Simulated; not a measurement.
# P2Ag6O8, a composed functional: a self-consistent calculation at fixed positions

Program: an electronic-structure code (development build), plane waves with its own PAW datasets. The cell is a slab in vacuum. It was generated, and needn't be a real material.

## Input

Lengths are in Å, energies in eV and positions fractional. Keys for the starting density, mixing and convergence are left out.

```yaml
crystal:
  lattice:
    - [6.245643, 0.0, 0.0]
    - [-0.373699, -8.450776, 0.0]
    - [0.0, 0.0, 13.909549]
  atoms:
    - { symbol: P, position: [0.003212, 0.944458, 0.033891] }
    - { symbol: P, position: [0.496895, 0.437315, 0.035741] }
    - { symbol: Ag, position: [0.247824, 0.201043, 0.196028] }
    - { symbol: Ag, position: [0.994783, 0.573978, 0.115376] }
    - { symbol: Ag, position: [0.745369, 0.198151, 0.193676] }
    - { symbol: Ag, position: [0.985859, 0.819301, 0.269669] }
    - { symbol: Ag, position: [0.488255, 0.81448, 0.114166] }
    - { symbol: Ag, position: [0.501015, 0.577931, 0.269758] }
    - { symbol: O, position: [0.349741, 0.953863, 0.253414] }
    - { symbol: O, position: [0.150549, 0.774335, 0.038847] }
    - { symbol: O, position: [0.660428, 0.584388, 0.03247] }
    - { symbol: O, position: [0.837238, 0.95111, 0.132171] }
    - { symbol: O, position: [0.655407, 0.283445, 0.041649] }
    - { symbol: O, position: [0.835552, 0.460413, 0.249456] }
    - { symbol: O, position: [0.352096, 0.44317, 0.13524] }
    - { symbol: O, position: [0.139476, 0.094783, 0.041402] }
kpoints:
  mp_grid: { grid: [3, 2, 1], shift: [0.0, 0.0, 0.0] }
magnetization:
  spin_polarized: false
scf:
  occupations: { method: fermi_dirac }
  lower_state_search: "off"
hamiltonian:
  pseudopotentials: { kind: paw }
  xc: { exchange: r2scan, correlation: pbe }
basis:
  ecutwfc: 500
```

## Result

- Free energy: -51671.9854 eV per cell, -3229.4991 eV per atom (its zero depends on the PAW datasets)
- Energy extrapolated to zero smearing: -51671.9123 eV per cell
- Valence electrons: 172
- k-points at the start of the run: 4
- Spin: not polarised

Electrons near each atom are the smooth valence density's integral over a sphere (radii in Å: P 1.39, Ag 1.40, O 0.95). The spheres may overlap, only waves up to 11 Å⁻¹ are summed, and the values aren't ionic charges.

| Atom | Electrons |
|---|---|
| P 1 | 6.79 |
| P 2 | 6.88 |
| Ag 3 | 17.81 |
| Ag 4 | 17.85 |
| Ag 5 | 17.79 |
| Ag 6 | 17.75 |
| Ag 7 | 17.76 |
| Ag 8 | 17.78 |
| O 9 | 5.38 |
| O 10 | 5.64 |
| O 11 | 5.77 |
| O 12 | 5.68 |
| O 13 | 5.66 |
| O 14 | 5.41 |
| O 15 | 5.74 |
| O 16 | 5.83 |

Long-wave Fourier components of the smooth valence density, as its integral over the cell times exp(-iG·r), in electrons:

| h k l | d, Å | Re | Im |
|---|---|---|---|
| 0 0 1 | 13.909 | 76.1 | -125 |
| 0 1 0 | 8.451 | -6.41 | 14.4 |
| 0 1 1 | 7.222 | 5.70 | 6.68 |
| 0 1 -1 | 7.222 | -10.3 | -0.36 |
| 0 0 2 | 6.955 | -41.4 | -73.4 |
| 1 0 0 | 6.239 | -0.44 | 1.95 |
| 1 0 1 | 5.693 | 1.79 | 1.10 |
| 1 0 -1 | 5.693 | -1.02 | -0.35 |
| 0 1 2 | 5.370 | -5.84 | 4.39 |
| 0 1 -2 | 5.370 | 2.40 | 4.86 |
| 1 -1 0 | 5.129 | 9.38 | -15.0 |
| 1 1 0 | 4.917 | 15.3 | -4.83 |
| 1 -1 1 | 4.812 | -13.0 | -11.0 |
| 1 -1 -1 | 4.812 | 2.77 | 4.28 |

This state isn't known to be the ground state.
